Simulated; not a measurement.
# Ni4Si2O8, a composed functional: a self-consistent calculation at fixed positions

Program: an electronic-structure code (development build), plane waves with its own PAW datasets. The cell matches entry 9000729 of the Crystallography Open Database, at 0.982 times its volume per atom.

## Input

Lengths are in Å, energies in eV and positions fractional. Keys for the starting density, mixing and convergence are left out.

```yaml
crystal:
  lattice:
    - [0.0, 4.02346454, 4.02346454]
    - [4.02346454, 0.0, 4.02346454]
    - [4.02346454, 4.02346454, 0.0]
  atoms:
    - { symbol: Ni, position: [0.5, 0.5, 0.5] }
    - { symbol: Ni, position: [0.0, 0.5, 0.5] }
    - { symbol: Ni, position: [0.5, 0.5, 0.0] }
    - { symbol: Ni, position: [0.5, 0.0, 0.5] }
    - { symbol: Si, position: [0.125, 0.125, 0.125] }
    - { symbol: Si, position: [0.875, 0.875, 0.875] }
    - { symbol: O, position: [0.2435, 0.2435, 0.2435] }
    - { symbol: O, position: [0.2305, 0.7565, 0.7565] }
    - { symbol: O, position: [0.2435, 0.2435, 0.7695] }
    - { symbol: O, position: [0.7565, 0.2305, 0.7565] }
    - { symbol: O, position: [0.7695, 0.2435, 0.2435] }
    - { symbol: O, position: [0.7565, 0.7565, 0.7565] }
    - { symbol: O, position: [0.2435, 0.7695, 0.2435] }
    - { symbol: O, position: [0.7565, 0.7565, 0.2305] }
kpoints:
  mp_grid: { grid: [4, 4, 4], shift: [0.0, 0.0, 0.0] }
magnetization:
  spin_polarized: false
scf:
  occupations: { method: cold, width: 0.1112 }
  lower_state_search: "off"
hamiltonian:
  pseudopotentials: { kind: paw }
  xc: { exchange: rpbe, correlation: pbe }
basis:
  ecutwfc: 420
```

## Result

- Free energy: -29207.4781 eV per cell, -2086.2484 eV per atom (its zero depends on the PAW datasets)
- Energy extrapolated to zero smearing: -29207.4628 eV per cell
- Valence electrons: 128
- k-points at the start of the run: 8
- Spin: not polarised

Electrons near each atom are the smooth valence density's integral over a sphere (radii in Å: Ni 1.38, Si 1.40, O 0.95). The spheres may overlap, only waves up to 11 Å⁻¹ are summed, and the values aren't ionic charges.

| Atom | Electrons |
|---|---|
| Ni 1 | 17.74 |
| Ni 2 | 17.74 |
| Ni 3 | 17.74 |
| Ni 4 | 17.74 |
| Si 5 | 6.80 |
| Si 6 | 6.80 |
| O 7 | 5.84 |
| O 8 | 5.84 |
| O 9 | 5.84 |
| O 10 | 5.84 |
| O 11 | 5.84 |
| O 12 | 5.84 |
| O 13 | 5.84 |
| O 14 | 5.84 |

Long-wave Fourier components of the smooth valence density, as its integral over the cell times exp(-iG·r), in electrons:

| h k l | d, Å | Re | Im |
|---|---|---|---|
| 0 0 1 | 4.646 | -25.7 | 0.00 |
| 0 1 0 | 4.646 | -25.7 | 0.00 |
| 1 0 0 | 4.646 | -25.7 | 0.00 |
| 1 1 1 | 4.646 | 25.7 | 0.00 |
| 0 1 -1 | 2.845 | 1.77 | 0.00 |
| 1 0 -1 | 2.845 | 1.77 | 0.00 |
| 1 1 2 | 2.845 | -1.77 | 0.00 |
| 1 2 1 | 2.845 | -1.77 | 0.00 |
| 1 -1 0 | 2.845 | 1.77 | 0.00 |
| 2 1 1 | 2.845 | -1.77 | 0.00 |
| 0 1 2 | 2.426 | -25.4 | 0.00 |
| 0 2 1 | 2.426 | -25.4 | 0.00 |
| 1 0 2 | 2.426 | -25.4 | 0.00 |
| 1 2 2 | 2.426 | -25.4 | 0.00 |

This state isn't known to be the ground state.
